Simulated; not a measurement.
# La4Au4Ge4, PBE: a self-consistent calculation at fixed positions

Program: an electronic-structure code (development build), plane waves with its own PAW datasets. The cell is disordered. It was generated, and needn't be a real material.

## Input

Lengths are in Å, energies in eV and positions fractional. Keys for the starting density, mixing and convergence are left out.

```yaml
crystal:
  lattice:
    - [6.075811, 0.12055, -0.434714]
    - [0.227329, 6.835249, 0.436205]
    - [0.753531, -2.579833, 7.062132]
  atoms:
    - { symbol: La, position: [0.083284, 0.942659, 0.704542] }
    - { symbol: La, position: [0.986588, 0.465099, 0.764007] }
    - { symbol: La, position: [0.778022, 0.595784, 0.379935] }
    - { symbol: La, position: [0.999865, 0.026813, 0.285334] }
    - { symbol: Au, position: [0.346716, 0.164769, 0.041795] }
    - { symbol: Au, position: [0.792981, 0.229733, 0.019486] }
    - { symbol: Au, position: [0.483517, 0.458426, 0.659929] }
    - { symbol: Au, position: [0.506324, 0.932048, 0.263558] }
    - { symbol: Ge, position: [0.286609, 0.773107, 0.977272] }
    - { symbol: Ge, position: [0.650481, 0.873893, 0.888653] }
    - { symbol: Ge, position: [0.581393, 0.548231, 0.012774] }
    - { symbol: Ge, position: [0.214148, 0.542882, 0.171026] }
kpoints:
  mp_grid: { grid: [3, 3, 3], shift: [0.5, 0.0, 0.5] }
magnetization:
  spin_polarized: false
scf:
  occupations: { method: fermi_dirac }
  lower_state_search: "off"
hamiltonian:
  pseudopotentials: { kind: paw }
  xc: pbe
basis:
  ecutwfc: 420
```

## Result

- Free energy: -94778.1163 eV per cell, -7898.1764 eV per atom (its zero depends on the PAW datasets)
- Energy extrapolated to zero smearing: -94777.9494 eV per cell
- Valence electrons: 176
- k-points at the start of the run: 14
- Spin: not polarised

Electrons near each atom are the smooth valence density's integral over a sphere (radii in Å: La 1.40, Au 1.40, Ge 1.40). The spheres may overlap, only waves up to 11 Å⁻¹ are summed, and the values aren't ionic charges.

| Atom | Electrons |
|---|---|
| La 1 | 8.32 |
| La 2 | 8.32 |
| La 3 | 8.30 |
| La 4 | 8.29 |
| Au 5 | 18.02 |
| Au 6 | 18.05 |
| Au 7 | 17.83 |
| Au 8 | 17.94 |
| Ge 9 | 13.44 |
| Ge 10 | 13.04 |
| Ge 11 | 13.28 |
| Ge 12 | 13.00 |

Long-wave Fourier components of the smooth valence density, as the integral over the cell of the density times exp(-iG·r), in electrons:

| h k l | d, Å | Re | Im |
|---|---|---|---|
| 0 0 1 | 7.253 | 54.8 | -8.86 |
| 0 1 0 | 6.572 | -2.73 | 4.60 |
| 1 0 0 | 6.080 | -31.7 | -2.09 |
| 0 1 -1 | 5.732 | 7.40 | 9.35 |
| 1 0 1 | 4.757 | -21.3 | -1.43 |
| 1 1 0 | 4.598 | 10.0 | -9.61 |
| 1 0 -1 | 4.568 | -8.42 | -7.16 |
| 1 -1 0 | 4.340 | -3.19 | 7.47 |
| 0 1 1 | 4.308 | 8.65 | -21.2 |
| 1 1 -1 | 4.209 | 6.01 | -23.1 |
| 1 -1 1 | 4.134 | -12.2 | 29.2 |
| 0 1 -2 | 3.634 | 17.6 | -36.2 |
| 0 0 2 | 3.626 | 8.26 | -11.4 |
| 1 1 1 | 3.623 | 1.58 | 10.5 |

This state isn't known to be the ground state.
